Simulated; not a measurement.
# Tl2SrCo2, r2SCAN with spin-orbit coupling: a self-consistent calculation at fixed positions

Program: an electronic-structure code (development build), plane waves with its own PAW datasets. The cell is a known structure type with other elements put in, at an estimated volume. It was generated, and needn't be a real material.

## Input

Lengths are in Å, energies in eV and positions fractional. Keys for the starting density, mixing and convergence are left out.

```yaml
crystal:
  lattice:
    - [0.0, 4.150636, 0.0]
    - [4.150636, 0.0, 0.0]
    - [2.075318, 2.075318, -6.35067]
  atoms:
    - { symbol: Tl, position: [0.3525, 0.3525, 0.295] }
    - { symbol: Tl, position: [0.6475, 0.6475, 0.705] }
    - { symbol: Sr, position: [0.0, 0.0, 0.0] }
    - { symbol: Co, position: [0.75, 0.25, 0.5] }
    - { symbol: Co, position: [0.25, 0.75, 0.5] }
kpoints:
  mp_grid: { grid: [5, 5, 3], shift: [0.5, 0.5, 0.0] }
magnetization:
  noncollinear: true
  spin_orbit: true
scf:
  occupations: { method: gaussian, width: 0.2543 }
hamiltonian:
  pseudopotentials: { kind: paw_fr }
  xc: r2scan
basis:
  ecutwfc: 500
```

## Result

- Free energy: -36660.4006 eV per cell, -7332.0801 eV per atom (its zero depends on the PAW datasets)
- Energy extrapolated to zero smearing: -36660.3186 eV per cell
- Valence electrons: 70
- k-points at the start of the run: 24
- Spin: spinor wavefunctions, with every site's spin moment under 0.01 μB

Electrons near each atom are the smooth valence density's integral over a sphere (radii in Å: Tl 1.40, Sr 1.40, Co 1.39). The spheres may overlap, only waves up to 11 Å⁻¹ are summed, and the values aren't ionic charges.

| Atom | Electrons |
|---|---|
| Tl 1 | 11.71 |
| Tl 2 | 11.71 |
| Sr 3 | 7.96 |
| Co 4 | 16.81 |
| Co 5 | 16.81 |

Long-wave Fourier components of the smooth valence density, as its integral over the cell times exp(-iG·r), in electrons:

| h k l | d, Å | Re | Im |
|---|---|---|---|
| 0 0 1 | 6.351 | -29.9 | 0.00 |
| 0 1 0 | 3.945 | -4.63 | 0.00 |
| 0 1 1 | 3.945 | -4.63 | 0.00 |
| 1 0 0 | 3.945 | -4.63 | 0.00 |
| 1 0 1 | 3.945 | -4.63 | 0.00 |
| 0 0 2 | 3.175 | 18.3 | 0.00 |
| 0 1 2 | 2.964 | 17.2 | 0.00 |
| 0 1 -1 | 2.964 | 17.2 | 0.00 |
| 1 0 2 | 2.964 | 17.2 | 0.00 |
| 1 0 -1 | 2.964 | 17.2 | 0.00 |
| 1 1 1 | 2.935 | -6.98 | 0.00 |
| 1 -1 0 | 2.935 | -6.98 | 0.00 |
| 1 1 0 | 2.664 | 24.3 | 0.00 |
| 1 1 2 | 2.664 | 24.3 | 0.00 |

A later search on this cell and these settings reached a lower state, so the state above isn't the ground state.
